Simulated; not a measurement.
# SnI6, r2SCAN: a self-consistent calculation at fixed positions

Program: an electronic-structure code (development build), plane waves with its own PAW datasets. The system is an isolated atom, molecule or cluster in a periodic box.

## Input

Lengths are in Å, energies in eV and positions fractional. Keys for the starting density, mixing and convergence are left out.

```yaml
crystal:
  lattice:
    - [15.148448, 0.0, 0.0]
    - [0.0, 15.148448, 0.0]
    - [0.0, 0.0, 15.148448]
  atoms:
    - { symbol: Sn, position: [0.5, 0.5, 0.5] }
    - { symbol: I, position: [0.678092858, 0.5, 0.5] }
    - { symbol: I, position: [0.5, 0.678092858, 0.5] }
    - { symbol: I, position: [0.321907142, 0.5, 0.5] }
    - { symbol: I, position: [0.5, 0.321907142, 0.5] }
    - { symbol: I, position: [0.5, 0.5, 0.678092858] }
    - { symbol: I, position: [0.5, 0.5, 0.321907142] }
kpoints:
  mp_grid: { grid: [1, 1, 1], shift: [0.0, 0.0, 0.0] }
magnetization:
  spin_polarized: false
scf:
  occupations: { method: fermi_dirac, width: 0.0979 }
  lower_state_search: "off"
hamiltonian:
  pseudopotentials: { kind: paw }
  xc: r2scan
total_charge: -1
basis:
  ecutwfc: 500
```

## Result

- Free energy: -51210.9366 eV per cell, -7315.8481 eV per atom (its zero depends on the PAW datasets)
- Energy extrapolated to zero smearing: -51210.8033 eV per cell
- Valence electrons: 117
- k-points at the start of the run: 1
- Spin: not polarised

Electrons near each atom are the smooth valence density's integral over a sphere (radii in Å: Sn 1.40, I 1.40). The spheres may overlap, only waves up to 11 Å⁻¹ are summed, and the values aren't ionic charges.

| Atom | Electrons |
|---|---|
| Sn 1 | 12.37 |
| I 2 | 15.12 |
| I 3 | 15.12 |
| I 4 | 15.12 |
| I 5 | 15.12 |
| I 6 | 15.12 |
| I 7 | 15.12 |

Long-wave Fourier components of the smooth valence density, as its integral over the cell times exp(-iG·r), in electrons:

| h k l | d, Å | Re | Im |
|---|---|---|---|
| 0 0 1 | 15.148 | -95.1 | 0.00 |
| 0 1 0 | 15.148 | -95.1 | 0.00 |
| 1 0 0 | 15.148 | -95.1 | 0.00 |
| 0 1 1 | 10.712 | 74.2 | 0.00 |
| 0 1 -1 | 10.712 | 74.2 | 0.00 |
| 1 0 1 | 10.712 | 74.2 | 0.00 |
| 1 0 -1 | 10.712 | 74.2 | 0.00 |
| 1 1 0 | 10.712 | 74.2 | 0.00 |
| 1 -1 0 | 10.712 | 74.2 | 0.00 |
| 1 1 1 | 8.746 | -54.4 | 0.00 |
| 1 1 -1 | 8.746 | -54.4 | 0.00 |
| 1 -1 1 | 8.746 | -54.4 | 0.00 |
| 1 -1 -1 | 8.746 | -54.4 | 0.00 |
| 0 0 2 | 7.574 | 55.2 | 0.00 |

This state isn't known to be the ground state.
